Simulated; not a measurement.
# Si2PrCu2, PBE: a self-consistent calculation at fixed positions

Program: an electronic-structure code (development build), plane waves with its own PAW datasets. The cell is a known structure type with other elements put in, then strained and with its atoms displaced. It was generated, and needn't be a real material.

## Input

Lengths are in Å, energies in eV and positions fractional. Keys for the starting density, mixing and convergence are left out.

```yaml
crystal:
  lattice:
    - [0.00124, 4.011586, -0.000173]
    - [4.011295, 0.00124, 0.000357]
    - [2.005823, 2.006629, -5.007347]
  atoms:
    - { symbol: Si, position: [0.383184, 0.358639, 0.232666] }
    - { symbol: Si, position: [0.616941, 0.588108, 0.791596] }
    - { symbol: Pr, position: [0.913112, 0.028088, 0.009249] }
    - { symbol: Cu, position: [0.743962, 0.294089, 0.475006] }
    - { symbol: Cu, position: [0.243145, 0.705267, 0.490445] }
kpoints:
  mp_grid: { grid: [5, 5, 4], shift: [0.5, 0.5, 0.0] }
magnetization:
  spin_polarized: false
scf:
  occupations: { method: fermi_dirac }
  lower_state_search: "off"
hamiltonian:
  pseudopotentials: { kind: paw }
  xc: pbe
basis:
  ecutwfc: 420
```

## Result

- Free energy: -21457.9455 eV per cell, -4291.5891 eV per atom (its zero depends on the PAW datasets)
- Energy extrapolated to zero smearing: -21457.7552 eV per cell
- Valence electrons: 59
- k-points at the start of the run: 51
- Spin: not polarised

Electrons near each atom are the smooth valence density's integral over a sphere (radii in Å: Si 1.40, Pr 1.40, Cu 1.40). The spheres may overlap, only waves up to 11 Å⁻¹ are summed, and the values aren't ionic charges.

| Atom | Electrons |
|---|---|
| Si 1 | 3.89 |
| Si 2 | 3.68 |
| Pr 3 | 10.60 |
| Cu 4 | 18.85 |
| Cu 5 | 18.84 |

Long-wave Fourier components of the smooth valence density, as the integral over the cell of the density times exp(-iG·r), in electrons:

| h k l | d, Å | Re | Im |
|---|---|---|---|
| 0 0 1 | 5.007 | -23.7 | -4.33 |
| 1 0 1 | 3.724 | 5.01 | 3.94 |
| 0 1 0 | 3.724 | -4.22 | -1.80 |
| 1 0 0 | 3.724 | 3.61 | 3.87 |
| 0 1 1 | 3.724 | 11.5 | -1.20 |
| 1 1 1 | 2.837 | -20.6 | -2.44 |
| 1 -1 0 | 2.836 | -21.7 | 1.97 |
| 0 1 -1 | 2.566 | 13.5 | -1.30 |
| 1 0 2 | 2.566 | 1.95 | 1.07 |
| 1 0 -1 | 2.566 | 2.77 | 2.59 |
| 0 1 2 | 2.566 | -0.11 | -2.31 |
| 0 0 2 | 2.504 | 28.7 | 5.40 |
| 1 1 0 | 2.469 | 29.1 | 2.53 |
| 1 1 2 | 2.469 | 29.1 | 7.63 |

This state isn't known to be the ground state. Spin polarisation was switched off, and a magnetic state may lie much lower.
